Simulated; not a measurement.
# Ba2Au4S4, PBE: a self-consistent calculation at fixed positions

Program: an electronic-structure code (development build), plane waves with its own PAW datasets. The cell is strained, with displaced atoms. It was generated, and needn't be a real material.

## Input

Lengths are in Å, energies in eV and positions fractional. Keys for the starting density, mixing and convergence are left out.

```yaml
crystal:
  lattice:
    - [0.016956, 6.193849, 0.016319]
    - [6.220653, 0.016956, -0.017]
    - [3.135815, 3.089074, -6.21806]
  atoms:
    - { symbol: Ba, position: [0.400967, 0.624053, 0.731543] }
    - { symbol: Ba, position: [0.624141, 0.400771, 0.241162] }
    - { symbol: Au, position: [0.01424, 0.480759, 0.520123] }
    - { symbol: Au, position: [0.486686, 0.992339, 0.987849] }
    - { symbol: Au, position: [0.006791, 0.986502, 0.504145] }
    - { symbol: Au, position: [0.006722, 0.986684, 0.003104] }
    - { symbol: S, position: [0.122625, 0.363041, 0.26383] }
    - { symbol: S, position: [0.382493, 0.140713, 0.729551] }
    - { symbol: S, position: [0.862285, 0.615754, 0.756918] }
    - { symbol: S, position: [0.624763, 0.887882, 0.266669] }
kpoints:
  mp_grid: { grid: [3, 3, 3], shift: [0.0, 0.5, 0.0] }
magnetization:
  spin_polarized: false
scf:
  occupations: { method: fermi_dirac }
  lower_state_search: "off"
hamiltonian:
  pseudopotentials: { kind: paw }
  xc: pbe
basis:
  ecutwfc: 420
```

## Result

- Free energy: -68112.6813 eV per cell, -6811.2681 eV per atom (its zero depends on the PAW datasets)
- Energy extrapolated to zero smearing: -68112.6812 eV per cell
- Valence electrons: 120
- k-points at the start of the run: 14
- Spin: not polarised

Electrons near each atom are the smooth valence density's integral over a sphere (radii in Å: Ba 1.40, Au 1.40, S 1.32). The spheres may overlap, only waves up to 11 Å⁻¹ are summed, and the values aren't ionic charges.

| Atom | Electrons |
|---|---|
| Ba 1 | 7.42 |
| Ba 2 | 7.40 |
| Au 3 | 18.16 |
| Au 4 | 18.01 |
| Au 5 | 18.18 |
| Au 6 | 18.02 |
| S 7 | 5.76 |
| S 8 | 5.75 |
| S 9 | 5.85 |
| S 10 | 5.53 |

Long-wave Fourier components of the smooth valence density, as its integral over the cell times exp(-iG·r), in electrons:

| h k l | d, Å | Re | Im |
|---|---|---|---|
| 0 0 1 | 6.218 | -1.76 | 3.46 |
| 0 1 1 | 5.575 | 23.2 | 1.48 |
| 1 0 0 | 5.556 | 21.7 | -2.90 |
| 0 1 0 | 5.551 | 22.0 | 1.37 |
| 1 0 1 | 5.532 | -22.6 | 1.13 |
| 1 1 1 | 4.401 | 0.99 | -4.45 |
| 1 -1 0 | 4.377 | 2.24 | -1.20 |
| 1 1 2 | 3.592 | 5.18 | -1.78 |
| 1 1 0 | 3.592 | -4.38 | -2.48 |
| 1 -1 -1 | 3.592 | -4.63 | -2.14 |
| 1 -1 1 | 3.566 | 3.81 | -6.61 |
| 0 1 2 | 3.458 | 32.0 | 6.07 |
| 1 0 -1 | 3.453 | -30.5 | 0.90 |
| 0 1 -1 | 3.441 | 30.8 | 2.89 |

This state isn't known to be the ground state.
